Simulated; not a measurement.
# PtZn2Cl6, r2SCAN: a self-consistent calculation at fixed positions

Program: an electronic-structure code (development build), plane waves with its own PAW datasets. The cell is a known structure type with other elements put in, at an estimated volume. It was generated, and needn't be a real material.

## Input

Lengths are in Å, energies in eV and positions fractional. Keys for the starting density, mixing and convergence are left out.

```yaml
crystal:
  lattice:
    - [0.0, 4.480285, 4.480285]
    - [4.480285, 0.0, 4.480285]
    - [4.480285, 4.480285, 0.0]
  atoms:
    - { symbol: Pt, position: [0.0, 0.0, 0.0] }
    - { symbol: Zn, position: [0.25, 0.25, 0.25] }
    - { symbol: Zn, position: [0.75, 0.75, 0.75] }
    - { symbol: Cl, position: [0.765, 0.235, 0.235] }
    - { symbol: Cl, position: [0.235, 0.765, 0.235] }
    - { symbol: Cl, position: [0.235, 0.765, 0.765] }
    - { symbol: Cl, position: [0.765, 0.235, 0.765] }
    - { symbol: Cl, position: [0.235, 0.235, 0.765] }
    - { symbol: Cl, position: [0.765, 0.765, 0.235] }
kpoints:
  mp_grid: { grid: [4, 4, 4], shift: [0.0, 0.0, 0.0] }
magnetization:
  spin_polarized: false
scf:
  occupations: { method: fermi_dirac, width: 0.0228 }
  lower_state_search: "off"
hamiltonian:
  pseudopotentials: { kind: paw }
  xc: r2scan
basis:
  ecutwfc: 500
```

## Result

- Free energy: -25689.8147 eV per cell, -2854.4239 eV per atom (its zero depends on the PAW datasets)
- Energy extrapolated to zero smearing: -25689.8094 eV per cell
- Valence electrons: 84
- k-points at the start of the run: 8
- Spin: not polarised

Electrons near each atom are the smooth valence density's integral over a sphere (radii in Å: Pt 1.40, Zn 1.40, Cl 1.28). The spheres may overlap, only waves up to 11 Å⁻¹ are summed, and the values aren't ionic charges.

| Atom | Electrons |
|---|---|
| Pt 1 | 18.46 |
| Zn 2 | 10.65 |
| Zn 3 | 10.65 |
| Cl 4 | 6.47 |
| Cl 5 | 6.47 |
| Cl 6 | 6.47 |
| Cl 7 | 6.47 |
| Cl 8 | 6.47 |
| Cl 9 | 6.47 |

Long-wave Fourier components of the smooth valence density, as its integral over the cell times exp(-iG·r), in electrons:

| h k l | d, Å | Re | Im |
|---|---|---|---|
| 0 0 1 | 5.173 | 17.9 | 0.00 |
| 0 1 0 | 5.173 | 17.9 | 0.00 |
| 1 0 0 | 5.173 | 17.9 | 0.00 |
| 1 1 1 | 5.173 | 17.9 | 0.00 |
| 0 1 1 | 4.480 | 4.46 | 0.00 |
| 1 0 1 | 4.480 | 4.46 | 0.00 |
| 1 1 0 | 4.480 | 4.46 | 0.00 |
| 1 2 1 | 3.168 | 21.0 | 0.00 |
| 2 1 1 | 3.168 | 21.0 | 0.00 |
| 0 1 -1 | 3.168 | 21.0 | 0.00 |
| 1 0 -1 | 3.168 | 21.0 | 0.00 |
| 1 1 2 | 3.168 | 21.0 | 0.00 |
| 1 -1 0 | 3.168 | 21.0 | 0.00 |
| 0 1 2 | 2.702 | 9.18 | 0.00 |

This state isn't known to be the ground state.
